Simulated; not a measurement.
# Te2N2Sr4, r2SCAN with spin-orbit coupling: a self-consistent calculation at fixed positions

Program: an electronic-structure code (development build), plane waves with its own PAW datasets. The cell is a known structure type with other elements put in, at an estimated volume. It was generated, and needn't be a real material.

## Input

Lengths are in Å, energies in eV and positions fractional. Keys for the starting density, mixing and convergence are left out.

```yaml
crystal:
  lattice:
    - [3.9947, 0.0, 0.0]
    - [1.99735, -10.015734, 0.0]
    - [0.0, 0.0, -5.527231]
  atoms:
    - { symbol: Te, position: [0.041, 0.918, 0.75] }
    - { symbol: Te, position: [0.959, 0.082, 0.25] }
    - { symbol: "N", position: [0.8, 0.4, 0.75] }
    - { symbol: "N", position: [0.2, 0.6, 0.25] }
    - { symbol: Sr, position: [0.215, 0.57, 0.75] }
    - { symbol: Sr, position: [0.785, 0.43, 0.25] }
    - { symbol: Sr, position: [0.401, 0.198, 0.75] }
    - { symbol: Sr, position: [0.599, 0.802, 0.25] }
kpoints:
  mp_grid: { grid: [5, 2, 3], shift: [0.5, 0.0, 0.0] }
magnetization:
  noncollinear: true
  spin_orbit: true
scf:
  occupations: { method: fermi_dirac }
hamiltonian:
  pseudopotentials: { kind: paw_fr }
  xc: r2scan
basis:
  ecutwfc: 500
```

## Result

- Free energy: -28946.6906 eV per cell, -3618.3363 eV per atom (its zero depends on the PAW datasets)
- Energy extrapolated to zero smearing: -28946.6186 eV per cell
- Valence electrons: 82
- k-points at the start of the run: 12
- Spin: spinor wavefunctions, with every site's spin moment under 0.01 μB

Electrons near each atom are the smooth valence density's integral over a sphere (radii in Å: Te 1.40, N 1.02, Sr 1.40). The spheres may overlap, only waves up to 11 Å⁻¹ are summed, and the values aren't ionic charges.

| Atom | Electrons |
|---|---|
| Te 1 | 14.14 |
| Te 2 | 14.14 |
| N 3 | 4.59 |
| N 4 | 4.59 |
| Sr 5 | 8.09 |
| Sr 6 | 8.09 |
| Sr 7 | 7.99 |
| Sr 8 | 7.99 |

Long-wave Fourier components of the smooth valence density, as its integral over the cell times exp(-iG·r), in electrons:

| h k l | d, Å | Re | Im |
|---|---|---|---|
| 0 1 0 | 10.016 | 7.66 | 0.00 |
| 0 2 0 | 5.008 | 14.2 | 0.00 |
| 0 1 1 | 4.839 | 0.15 | 0.00 |
| 0 1 -1 | 4.839 | -0.15 | 0.00 |
| 1 0 0 | 3.918 | 17.8 | 0.00 |
| 1 1 0 | 3.918 | 17.8 | 0.00 |
| 0 2 1 | 3.711 | -11.2 | 0.00 |
| 0 2 -1 | 3.711 | 11.2 | 0.00 |
| 1 2 0 | 3.428 | 4.85 | 0.00 |
| 1 -1 0 | 3.428 | 4.86 | 0.00 |
| 0 3 0 | 3.339 | -8.42 | 0.00 |
| 1 0 1 | 3.196 | 13.6 | 0.00 |
| 1 0 -1 | 3.196 | -13.6 | 0.00 |
| 1 1 1 | 3.196 | -13.6 | 0.00 |

This state isn't known to be the ground state.
